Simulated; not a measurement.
# Si5Al, a composed functional: a self-consistent calculation at fixed positions

Program: an electronic-structure code (development build), plane waves with its own PAW datasets. The cell is a known structure type with other elements put in, then strained and with its atoms displaced. It was generated, and needn't be a real material.

## Input

Lengths are in Å, energies in eV and positions fractional. Keys for the starting density, mixing and convergence are left out.

```yaml
crystal:
  lattice:
    - [5.204992, -0.003329, -0.117066]
    - [-2.605379, 4.534622, -0.037466]
    - [-0.094454, -0.089439, 4.152423]
  atoms:
    - { symbol: Si, position: [0.349599, 0.707656, 0.011578] }
    - { symbol: Si, position: [0.707772, 0.325901, 0.029669] }
    - { symbol: Al, position: [0.938582, 0.972809, 0.056407] }
    - { symbol: Si, position: [0.520219, 0.00433, 0.558484] }
    - { symbol: Si, position: [0.497602, 0.53272, 0.534465] }
    - { symbol: Si, position: [0.05119, 0.457217, 0.484376] }
kpoints:
  mp_grid: { grid: [2, 2, 3], shift: [0, 0, 0] }
magnetization:
  spin_polarized: false
scf:
  occupations: { method: fermi_dirac }
hamiltonian:
  pseudopotentials: { kind: paw }
  xc: { exchange: pbe, correlation: pbe, exx: { coeff: 0.303 } }
basis:
  ecutwfc: 420
```

## Result

The hybrid ran on the mesh above. Its free energy and density were then corrected to a 4×4×4 mesh, by adding the change that a PBE run showed between the two meshes.

- Free energy: -3716.1006 eV per cell, -619.3501 eV per atom (its zero depends on the PAW datasets)
- Valence electrons: 23
- k-points at the start of the run: 8
- Spin: not polarised

Electrons near each atom are the smooth valence density's integral over a sphere (radii in Å: Si 1.40, Al 1.40). The spheres may overlap, only waves up to 11 Å⁻¹ are summed, and the values aren't ionic charges.

| Atom | Electrons |
|---|---|
| Si 1 | 3.59 |
| Si 2 | 3.41 |
| Al 3 | 1.84 |
| Si 4 | 3.61 |
| Si 5 | 3.61 |
| Si 6 | 3.72 |

Long-wave Fourier components of the smooth valence density, as its integral over the cell times exp(-iG·r), in electrons:

| h k l | d, Å | Re | Im |
|---|---|---|---|
| 0 1 0 | 4.530 | -2.41 | 0.24 |
| 1 -1 0 | 4.516 | -3.67 | 2.58 |
| 1 0 0 | 4.505 | -3.01 | 0.38 |
| 0 0 1 | 4.146 | -0.79 | 0.03 |
| 1 0 -1 | 3.147 | 0.45 | 1.59 |
| 0 1 -1 | 3.126 | 1.05 | 0.04 |
| 1 -1 -1 | 3.082 | -0.09 | -0.71 |
| 1 -1 1 | 3.027 | -0.21 | -0.77 |
| 0 1 1 | 2.995 | 0.60 | 0.47 |
| 1 0 1 | 2.963 | 0.59 | -0.19 |
| 1 -2 0 | 2.615 | 0.56 | -0.68 |
| 1 1 0 | 2.608 | 0.64 | -0.19 |
| 2 -1 0 | 2.600 | 0.90 | -0.09 |
| 1 1 -1 | 2.270 | 0.71 | -0.18 |

This state isn't known to be the ground state.
